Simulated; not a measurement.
# K4Ag2As2, a composed functional: a self-consistent calculation at fixed positions

Program: an electronic-structure code (development build), plane waves with its own PAW datasets. The cell is strained, with displaced atoms. It was generated, and needn't be a real material.

## Input

Lengths are in Å, energies in eV and positions fractional. Keys for the starting density, mixing and convergence are left out.

```yaml
crystal:
  lattice:
    - [5.121671, 4.077592, -0.032797]
    - [5.171279, -4.140353, -0.036775]
    - [0.041799, -0.003024, -6.256089]
  atoms:
    - { symbol: K, position: [0.66864, 0.985529, 0.740925] }
    - { symbol: K, position: [0.32337, 0.033801, 0.26184] }
    - { symbol: K, position: [0.947721, 0.702375, 0.256977] }
    - { symbol: K, position: [0.069057, 0.312971, 0.747266] }
    - { symbol: Ag, position: [0.470032, 0.509016, 0.98322] }
    - { symbol: Ag, position: [0.485509, 0.502137, 0.495508] }
    - { symbol: As, position: [0.227267, 0.759574, 0.747286] }
    - { symbol: As, position: [0.749999, 0.21488, 0.234198] }
kpoints:
  mp_grid: { grid: [3, 3, 3], shift: [0.5, 0.5, 0.0] }
magnetization:
  spin_polarized: false
scf:
  occupations: { method: fermi_dirac }
  lower_state_search: "off"
hamiltonian:
  pseudopotentials: { kind: paw }
  xc: { exchange: r2scan, correlation: pbesol }
basis:
  ecutwfc: 500
```

## Result

- Free energy: -31152.0819 eV per cell, -3894.0102 eV per atom (its zero depends on the PAW datasets)
- Energy extrapolated to zero smearing: -31152.0818 eV per cell
- Valence electrons: 104
- k-points at the start of the run: 14
- Spin: not polarised

Electrons near each atom are the smooth valence density's integral over a sphere (radii in Å: K 1.40, Ag 1.40, As 1.40). The spheres may overlap, only waves up to 11 Å⁻¹ are summed, and the values aren't ionic charges.

| Atom | Electrons |
|---|---|
| K 1 | 7.83 |
| K 2 | 7.84 |
| K 3 | 7.83 |
| K 4 | 7.83 |
| Ag 5 | 18.02 |
| Ag 6 | 17.98 |
| As 7 | 14.04 |
| As 8 | 13.93 |

Long-wave Fourier components of the smooth valence density, as the integral over the cell of the density times exp(-iG·r), in electrons:

| h k l | d, Å | Re | Im |
|---|---|---|---|
| 0 1 0 | 6.460 | -20.8 | 0.82 |
| 1 0 0 | 6.384 | -25.2 | -5.53 |
| 0 0 1 | 6.256 | -0.40 | 1.37 |
| 1 1 0 | 5.146 | 40.9 | 8.63 |
| 0 1 1 | 4.514 | -14.8 | -4.52 |
| 1 0 1 | 4.485 | 18.7 | 0.09 |
| 0 1 -1 | 4.474 | 14.1 | 2.78 |
| 1 0 -1 | 4.451 | -18.1 | -0.03 |
| 1 -1 0 | 4.109 | 2.17 | 5.11 |
| 1 1 1 | 4.000 | 2.19 | 1.81 |
| 1 1 -1 | 3.948 | 0.78 | 0.08 |
| 1 -1 -1 | 3.436 | 16.4 | 2.36 |
| 1 -1 1 | 3.433 | -18.5 | 2.52 |
| 0 2 0 | 3.230 | 8.54 | -5.55 |

This state isn't known to be the ground state.
